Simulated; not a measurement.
# Hg2Cl2, Hartree-Fock: a self-consistent calculation at fixed positions

Program: an electronic-structure code (development build), plane waves with its own PAW datasets. The cell is a known structure type with other elements put in, at an estimated volume. It was generated, and needn't be a real material.

## Input

Lengths are in Å, energies in eV and positions fractional. Keys for the starting density, mixing and convergence are left out.

```yaml
crystal:
  lattice:
    - [0.0, 4.503962, 0.0]
    - [4.503962, 0.0, 0.0]
    - [2.251981, 2.251981, -5.356582]
  atoms:
    - { symbol: Hg, position: [0.11118, 0.11118, 0.77764] }
    - { symbol: Hg, position: [0.88882, 0.88882, 0.22236] }
    - { symbol: Cl, position: [0.34524, 0.34524, 0.30952] }
    - { symbol: Cl, position: [0.65476, 0.65476, 0.69048] }
kpoints:
  mp_grid: { grid: [3, 3, 2], shift: [0, 0, 0] }
magnetization:
  spin_polarized: false
scf:
  occupations: { method: gaussian, width: 0.054 }
hamiltonian:
  pseudopotentials: { kind: paw }
  xc: hf
basis:
  ecutwfc: 420
```

## Result

The hybrid ran on the mesh above. Its free energy and density were then corrected to a 4×4×4 mesh, by adding the change that a PBE run showed between the two meshes.

- Free energy: -29495.9826 eV per cell, -7373.9957 eV per atom (its zero depends on the PAW datasets)
- Valence electrons: 54
- k-points at the start of the run: 8
- Spin: not polarised

Electrons near each atom are the smooth valence density's integral over a sphere (radii in Å: Hg 1.40, Cl 1.28). The spheres may overlap, only waves up to 11 Å⁻¹ are summed, and the values aren't ionic charges.

| Atom | Electrons |
|---|---|
| Hg 1 | 18.60 |
| Hg 2 | 18.60 |
| Cl 3 | 6.27 |
| Cl 4 | 6.27 |

Long-wave Fourier components of the smooth valence density, as its integral over the cell times exp(-iG·r), in electrons:

| h k l | d, Å | Re | Im |
|---|---|---|---|
| 0 0 1 | 5.357 | 1.86 | 0.00 |
| 0 1 0 | 4.152 | 18.0 | 0.00 |
| 0 1 1 | 4.152 | 18.0 | 0.00 |
| 1 0 0 | 4.152 | 18.0 | 0.00 |
| 1 0 1 | 4.152 | 18.0 | 0.00 |
| 1 1 1 | 3.185 | 34.0 | 0.00 |
| 1 -1 0 | 3.185 | 34.0 | 0.00 |
| 0 1 2 | 2.798 | -5.34 | 0.00 |
| 0 1 -1 | 2.798 | -5.34 | 0.00 |
| 1 0 2 | 2.798 | -5.34 | 0.00 |
| 1 0 -1 | 2.798 | -5.34 | 0.00 |
| 1 1 0 | 2.737 | 1.90 | 0.00 |
| 1 1 2 | 2.737 | 1.90 | 0.00 |
| 1 -1 1 | 2.737 | 1.90 | 0.00 |

This state isn't known to be the ground state.
